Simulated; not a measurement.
# N4H8MnCl2Se, PBE: a self-consistent calculation at fixed positions

Program: an electronic-structure code (development build), plane waves with its own PAW datasets. The cell is a crystal's, with a point defect. It was generated, and needn't be a real material.

## Input

Lengths are in Å, energies in eV and positions fractional. Keys for the starting density, mixing and convergence are left out.

```yaml
crystal:
  lattice:
    - [4.759632, 4.158349, 0.005268]
    - [4.793529, -4.196774, 0.004913]
    - [1.201556, -0.005035, -4.452676]
  atoms:
    - { symbol: "N", position: [0.248044, 0.84596, 0.605506] }
    - { symbol: "N", position: [0.147836, 0.74954, 0.386799] }
    - { symbol: "N", position: [0.757506, 0.147702, 0.389491] }
    - { symbol: "N", position: [0.851787, 0.243686, 0.620653] }
    - { symbol: H, position: [0.337438, 0.984548, 0.474152] }
    - { symbol: H, position: [0.012484, 0.679109, 0.513052] }
    - { symbol: H, position: [0.670399, 0.005912, 0.521867] }
    - { symbol: H, position: [0.984618, 0.330576, 0.496186] }
    - { symbol: Mn, position: [0.002878, 0.995109, 0.003277] }
    - { symbol: Cl, position: [0.276511, 0.284274, 0.010957] }
    - { symbol: Cl, position: [0.722319, 0.715592, 0.007504] }
    - { symbol: H, position: [0.363807, 0.727676, 0.709349] }
    - { symbol: H, position: [0.264889, 0.633306, 0.294374] }
    - { symbol: H, position: [0.633496, 0.274414, 0.300841] }
    - { symbol: H, position: [0.734637, 0.369469, 0.703021] }
    - { symbol: Se, position: [0.502074, 0.53543, 0.505809] }
kpoints:
  mp_grid: { grid: [3, 3, 4], shift: [0.5, 0.5, 0.0] }
magnetization:
  spin_polarized: false
scf:
  occupations: { method: fermi_dirac }
  lower_state_search: "off"
hamiltonian:
  pseudopotentials: { kind: paw }
  xc: pbe
basis:
  ecutwfc: 420
```

## Result

- Free energy: -13186.6799 eV per cell, -824.1675 eV per atom (its zero depends on the PAW datasets)
- Energy extrapolated to zero smearing: -13186.5253 eV per cell
- Valence electrons: 73
- k-points at the start of the run: 19
- Spin: not polarised

Electrons near each atom are the smooth valence density's integral over a sphere (radii in Å: N 1.02, H 0.66, Mn 1.40, Cl 1.28, Se 1.40). The spheres may overlap, only waves up to 11 Å⁻¹ are summed, and the values aren't ionic charges.

| Atom | Electrons |
|---|---|
| N 1 | 5.17 |
| N 2 | 5.27 |
| N 3 | 5.09 |
| N 4 | 5.17 |
| H 5 | 0.79 |
| H 6 | 0.92 |
| H 7 | 0.78 |
| H 8 | 0.86 |
| Mn 9 | 13.89 |
| Cl 10 | 6.12 |
| Cl 11 | 6.13 |
| H 12 | 0.91 |
| H 13 | 0.91 |
| H 14 | 0.80 |
| H 15 | 0.87 |
| Se 16 | 15.11 |

Long-wave Fourier components of the smooth valence density, as its integral over the cell times exp(-iG·r), in electrons:

| h k l | d, Å | Re | Im |
|---|---|---|---|
| 0 1 0 | 6.217 | 1.88 | 3.71 |
| 1 0 0 | 6.169 | 2.35 | -0.04 |
| 1 1 0 | 4.613 | 30.9 | -2.81 |
| 0 0 1 | 4.454 | -6.78 | -0.28 |
| 1 -1 0 | 4.178 | 18.4 | 2.45 |
| 0 1 1 | 3.964 | 18.8 | -3.31 |
| 1 0 1 | 3.951 | 18.9 | -0.88 |
| 1 1 1 | 3.723 | -10.6 | 3.61 |
| 0 1 -1 | 3.354 | 16.3 | -1.91 |
| 1 0 -1 | 3.346 | 17.5 | 0.30 |
| 0 2 0 | 3.108 | 4.19 | -4.36 |
| 2 0 0 | 3.084 | 5.36 | -0.47 |
| 1 -1 -1 | 3.047 | 16.7 | -2.54 |
| 1 -1 1 | 3.047 | 16.0 | -3.16 |

This state isn't known to be the ground state.
